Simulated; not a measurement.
# BiZn3, PBE: a self-consistent calculation at fixed positions

Program: an electronic-structure code (development build), plane waves with its own PAW datasets. The cell is a known structure type with other elements put in, then strained and with its atoms displaced. It was generated, and needn't be a real material.

## Input

Lengths are in Å, energies in eV and positions fractional. Keys for the starting density, mixing and convergence are left out.

```yaml
crystal:
  lattice:
    - [4.194532, 0.082254, 0.048222]
    - [0.082254, 4.234188, -0.01941]
    - [0.048222, -0.01941, 4.189097]
  atoms:
    - { symbol: Bi, position: [0.030741, 0.031351, 0.034317] }
    - { symbol: Zn, position: [0.971137, 0.541119, 0.567484] }
    - { symbol: Zn, position: [0.514896, 0.982117, 0.52724] }
    - { symbol: Zn, position: [0.484469, 0.509351, 0.977446] }
kpoints:
  mp_grid: { grid: [4, 4, 4], shift: [0.0, 0.5, 0.5] }
magnetization:
  spin_polarized: false
scf:
  occupations: { method: fermi_dirac }
  lower_state_search: "off"
hamiltonian:
  pseudopotentials: { kind: paw }
  xc: pbe
basis:
  ecutwfc: 420
```

## Result

- Free energy: -22352.5891 eV per cell, -5588.1473 eV per atom (its zero depends on the PAW datasets)
- Energy extrapolated to zero smearing: -22352.5624 eV per cell
- Valence electrons: 51
- k-points at the start of the run: 32
- Spin: not polarised

Electrons near each atom are the smooth valence density's integral over a sphere (radii in Å: Bi 1.40, Zn 1.40). The spheres may overlap, only waves up to 11 Å⁻¹ are summed, and the values aren't ionic charges.

| Atom | Electrons |
|---|---|
| Bi 1 | 12.91 |
| Zn 2 | 11.22 |
| Zn 3 | 11.23 |
| Zn 4 | 11.25 |

Long-wave Fourier components of the smooth valence density, as its integral over the cell times exp(-iG·r), in electrons:

| h k l | d, Å | Re | Im |
|---|---|---|---|
| 0 1 0 | 4.232 | 0.79 | 2.13 |
| 1 0 0 | 4.191 | 0.37 | -0.27 |
| 0 0 1 | 4.188 | 1.34 | 4.85 |
| 1 1 0 | 3.038 | -1.06 | -2.22 |
| 1 0 1 | 2.998 | -0.98 | -5.32 |
| 0 1 -1 | 2.991 | -0.14 | 0.86 |
| 0 1 1 | 2.962 | -3.06 | -8.63 |
| 1 0 -1 | 2.929 | 0.86 | -3.55 |
| 1 -1 0 | 2.921 | 0.27 | -0.51 |
| 1 1 1 | 2.471 | 26.4 | -6.88 |
| 1 1 -1 | 2.448 | 27.6 | 2.12 |
| 1 -1 1 | 2.422 | 27.1 | -1.68 |
| 1 -1 -1 | 2.370 | 24.8 | 6.63 |
| 0 2 0 | 2.116 | 23.3 | -4.42 |

This state isn't known to be the ground state.
